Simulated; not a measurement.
# Bi2O9SrTa2, r2SCAN: a self-consistent calculation at fixed positions

Program: an electronic-structure code (development build), plane waves with its own PAW datasets. The cell matches entry 1531920 of the Crystallography Open Database, at 1.000 times its volume per atom.

## Input

Lengths are in Å, energies in eV and positions fractional. Keys for the starting density, mixing and convergence are left out.

```yaml
crystal:
  lattice:
    - [-1.9635, 1.9635, 12.571]
    - [1.9635, -1.9635, 12.571]
    - [1.9635, 1.9635, -12.571]
  atoms:
    - { symbol: Bi, position: [0.2007, 0.2007, 0.0] }
    - { symbol: Bi, position: [0.7993, 0.7993, 0.0] }
    - { symbol: O, position: [0.5, 0.5, 0.0] }
    - { symbol: O, position: [0.3479, 0.3479, 0.0] }
    - { symbol: O, position: [0.6521, 0.6521, 0.0] }
    - { symbol: Sr, position: [0.0, 0.0, 0.0] }
    - { symbol: O, position: [0.75, 0.25, 0.5] }
    - { symbol: O, position: [0.25, 0.75, 0.5] }
    - { symbol: O, position: [0.5756, 0.0756, 0.5] }
    - { symbol: O, position: [0.0756, 0.5756, 0.5] }
    - { symbol: O, position: [0.4244, 0.9244, 0.5] }
    - { symbol: O, position: [0.9244, 0.4244, 0.5] }
    - { symbol: Ta, position: [0.414, 0.414, 0.0] }
    - { symbol: Ta, position: [0.586, 0.586, 0.0] }
kpoints:
  mp_grid: { grid: [5, 5, 6], shift: [0.5, 0.5, 0.5] }
magnetization:
  spin_polarized: false
scf:
  occupations: { method: gaussian, width: 0.0795 }
  lower_state_search: "off"
hamiltonian:
  pseudopotentials: { kind: paw }
  xc: r2scan
basis:
  ecutwfc: 500
```

## Result

- Free energy: -53393.5058 eV per cell, -3813.8218 eV per atom (its zero depends on the PAW datasets)
- Energy extrapolated to zero smearing: -53393.5058 eV per cell
- Valence electrons: 120
- k-points at the start of the run: 45
- Spin: not polarised

Electrons near each atom are the smooth valence density's integral over a sphere (radii in Å: Bi 1.40, O 0.95, Sr 1.40, Ta 1.40). The spheres may overlap, only waves up to 11 Å⁻¹ are summed, and the values aren't ionic charges.

| Atom | Electrons |
|---|---|
| Bi 1 | 12.50 |
| Bi 2 | 12.50 |
| O 3 | 5.76 |
| O 4 | 5.94 |
| O 5 | 5.94 |
| Sr 6 | 8.04 |
| O 7 | 5.69 |
| O 8 | 5.69 |
| O 9 | 5.84 |
| O 10 | 5.84 |
| O 11 | 5.84 |
| O 12 | 5.84 |
| Ta 13 | 12.59 |
| Ta 14 | 12.59 |

Long-wave Fourier components of the smooth valence density, as its integral over the cell times exp(-iG·r), in electrons:

| h k l | d, Å | Re | Im |
|---|---|---|---|
| 1 1 -1 | 12.571 | 1.94 | 0.00 |
| 2 2 -2 | 6.285 | 5.04 | 0.00 |
| 3 3 -3 | 4.190 | -21.4 | 0.00 |
| 1 0 -1 | 3.880 | -13.2 | 0.00 |
| 0 1 0 | 3.880 | -13.2 | 0.00 |
| 0 1 -1 | 3.880 | -13.2 | 0.00 |
| 1 0 0 | 3.880 | -13.2 | 0.00 |
| 2 1 -2 | 3.556 | -3.65 | 0.00 |
| 1 2 -2 | 3.556 | -3.65 | 0.00 |
| 1 2 -1 | 3.556 | -3.65 | 0.00 |
| 2 1 -1 | 3.556 | -3.65 | 0.00 |
| 4 4 -4 | 3.143 | -11.9 | 0.00 |
| 2 3 -3 | 3.095 | 27.6 | 0.00 |
| 3 2 -3 | 3.095 | 27.6 | 0.00 |

This state isn't known to be the ground state.
